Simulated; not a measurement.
# K2OsCl6, PBE: a self-consistent calculation at fixed positions

Program: an electronic-structure code (development build), plane waves with its own PAW datasets. The cell is a slab in vacuum. It was generated, and needn't be a real material.

## Input

Lengths are in Å, energies in eV and positions fractional. Keys for the starting density, mixing and convergence are left out.

```yaml
crystal:
  lattice:
    - [6.780313, 0.0, 0.0]
    - [3.333012, -5.821998, 0.0]
    - [0.0, 0.0, 17.170042]
  atoms:
    - { symbol: K, position: [0.37363, 0.372274, 0.118961] }
    - { symbol: K, position: [0.043373, 0.038194, 0.27832] }
    - { symbol: Os, position: [0.038225, 0.050039, 0.038691] }
    - { symbol: Cl, position: [0.869384, 0.366818, 0.117923] }
    - { symbol: Cl, position: [0.532606, 0.529569, 0.279174] }
    - { symbol: Cl, position: [0.534587, 0.046336, 0.283225] }
    - { symbol: Cl, position: [0.865048, 0.887294, 0.113933] }
    - { symbol: Cl, position: [0.358867, 0.875499, 0.117025] }
    - { symbol: Cl, position: [0.041894, 0.543766, 0.280831] }
kpoints:
  mp_grid: { grid: [3, 3, 1], shift: [0.0, 0.0, 0.0] }
magnetization:
  spin_polarized: false
scf:
  occupations: { method: fermi_dirac }
  lower_state_search: "off"
hamiltonian:
  pseudopotentials: { kind: paw }
  xc: pbe
basis:
  ecutwfc: 420
```

## Result

- Free energy: -20940.0395 eV per cell, -2326.6711 eV per atom (its zero depends on the PAW datasets)
- Energy extrapolated to zero smearing: -20939.8875 eV per cell
- Valence electrons: 76
- k-points at the start of the run: 5
- Spin: not polarised

Electrons near each atom are the smooth valence density's integral over a sphere (radii in Å: K 1.40, Os 1.40, Cl 1.28). The spheres may overlap, only waves up to 11 Å⁻¹ are summed, and the values aren't ionic charges.

| Atom | Electrons |
|---|---|
| K 1 | 7.80 |
| K 2 | 7.79 |
| Os 3 | 14.65 |
| Cl 4 | 6.21 |
| Cl 5 | 6.01 |
| Cl 6 | 6.00 |
| Cl 7 | 6.17 |
| Cl 8 | 6.19 |
| Cl 9 | 6.01 |

Long-wave Fourier components of the smooth valence density, as the integral over the cell of the density times exp(-iG·r), in electrons:

| h k l | d, Å | Re | Im |
|---|---|---|---|
| 0 0 1 | 17.170 | 31.2 | -52.4 |
| 0 0 2 | 8.585 | -10.1 | -24.0 |
| 1 0 0 | 5.884 | 13.3 | -5.24 |
| 1 1 0 | 5.834 | 13.9 | -5.49 |
| 0 1 0 | 5.822 | 13.6 | -6.49 |
| 0 0 3 | 5.723 | 8.62 | -7.94 |
| 1 0 1 | 5.566 | 9.23 | -7.08 |
| 1 0 -1 | 5.566 | 14.5 | 0.00 |
| 1 1 1 | 5.524 | 10.9 | -10.8 |
| 1 1 -1 | 5.524 | 12.2 | -0.88 |
| 0 1 1 | 5.514 | 8.86 | -8.68 |
| 0 1 -1 | 5.514 | 14.8 | -1.05 |
| 1 0 2 | 4.854 | 7.42 | -6.03 |
| 1 0 -2 | 4.854 | 11.9 | 3.17 |

This state isn't known to be the ground state.
